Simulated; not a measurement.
# EuIrIn4Ge2, PBE: a self-consistent calculation at fixed positions

Program: an electronic-structure code (development build), plane waves with its own PAW datasets. The cell is a crystal's, with a point defect. It was generated, and needn't be a real material.

## Input

Lengths are in Å, energies in eV and positions fractional. Keys for the starting density, mixing and convergence are left out.

```yaml
crystal:
  lattice:
    - [4.683541, -0.004621, -0.007231]
    - [-0.004621, 4.742462, -0.033551]
    - [-0.014257, -0.06615, 9.371894]
  atoms:
    - { symbol: Eu, position: [0.98391, 0.004313, 0.494732] }
    - { symbol: Ir, position: [0.003779, 0.993497, 0.000745] }
    - { symbol: In, position: [0.994991, 0.491012, 0.171466] }
    - { symbol: In, position: [0.508075, 0.991002, 0.169454] }
    - { symbol: Ge, position: [0.985455, 0.492909, 0.826248] }
    - { symbol: In, position: [0.482774, 0.004725, 0.836777] }
    - { symbol: In, position: [0.504064, 0.502906, 0.357037] }
    - { symbol: Ge, position: [0.494148, 0.493118, 0.642488] }
kpoints:
  mp_grid: { grid: [4, 4, 2], shift: [0.0, 0.5, 0.0] }
magnetization:
  spin_polarized: true
scf:
  occupations: { method: fermi_dirac, width: 0.0431 }
hamiltonian:
  pseudopotentials: { kind: paw }
  xc: pbe
basis:
  ecutwfc: 420
```

## Result

- Free energy: -51684.3068 eV per cell, -6460.5383 eV per atom (its zero depends on the PAW datasets)
- Energy extrapolated to zero smearing: -51684.2939 eV per cell
- Valence electrons: 114
- k-points at the start of the run: 16
- Spin: collinear
- Total spin moment of the cell: about 7.0 μB

Electrons near each atom are the smooth valence density's integral over a sphere (radii in Å: Eu 1.40, Ir 1.40, In 1.40, Ge 1.40). The spheres may overlap, only waves up to 11 Å⁻¹ are summed, and the values aren't ionic charges. The spin moments are the program's own, from other spheres that don't overlap.

| Atom | Electrons | Spin moment, μB |
|---|---|---|
| Eu 1 | 14.73 | 6.88 |
| Ir 2 | 15.83 | -0.01 |
| In 3 | 11.46 | -0.01 |
| In 4 | 11.46 | -0.01 |
| Ge 5 | 12.58 | 0.00 |
| In 6 | 11.39 | 0.00 |
| In 7 | 11.60 | 0.00 |
| Ge 8 | 12.78 | -0.01 |

Long-wave Fourier components of the smooth valence density, as its integral over the cell times exp(-iG·r), in electrons:

| h k l | d, Å | Re | Im |
|---|---|---|---|
| 0 0 1 | 9.371 | 8.52 | 1.21 |
| 0 1 0 | 4.742 | 3.06 | -0.94 |
| 0 0 2 | 4.686 | -0.62 | 0.66 |
| 1 0 0 | 4.684 | 6.19 | 1.61 |
| 0 1 -1 | 4.255 | 12.5 | 4.28 |
| 0 1 1 | 4.207 | 14.8 | -2.90 |
| 1 0 -1 | 4.195 | 12.7 | -1.09 |
| 1 0 1 | 4.184 | 15.1 | -1.17 |
| 0 1 -2 | 3.357 | 27.9 | -0.80 |
| 1 -1 0 | 3.336 | 5.09 | 0.00 |
| 1 1 0 | 3.329 | 5.13 | -1.38 |
| 1 0 -2 | 3.318 | 23.2 | -3.36 |
| 0 1 2 | 3.310 | 27.7 | 2.00 |
| 1 0 2 | 3.307 | 23.0 | 4.05 |

This state isn't known to be the ground state.
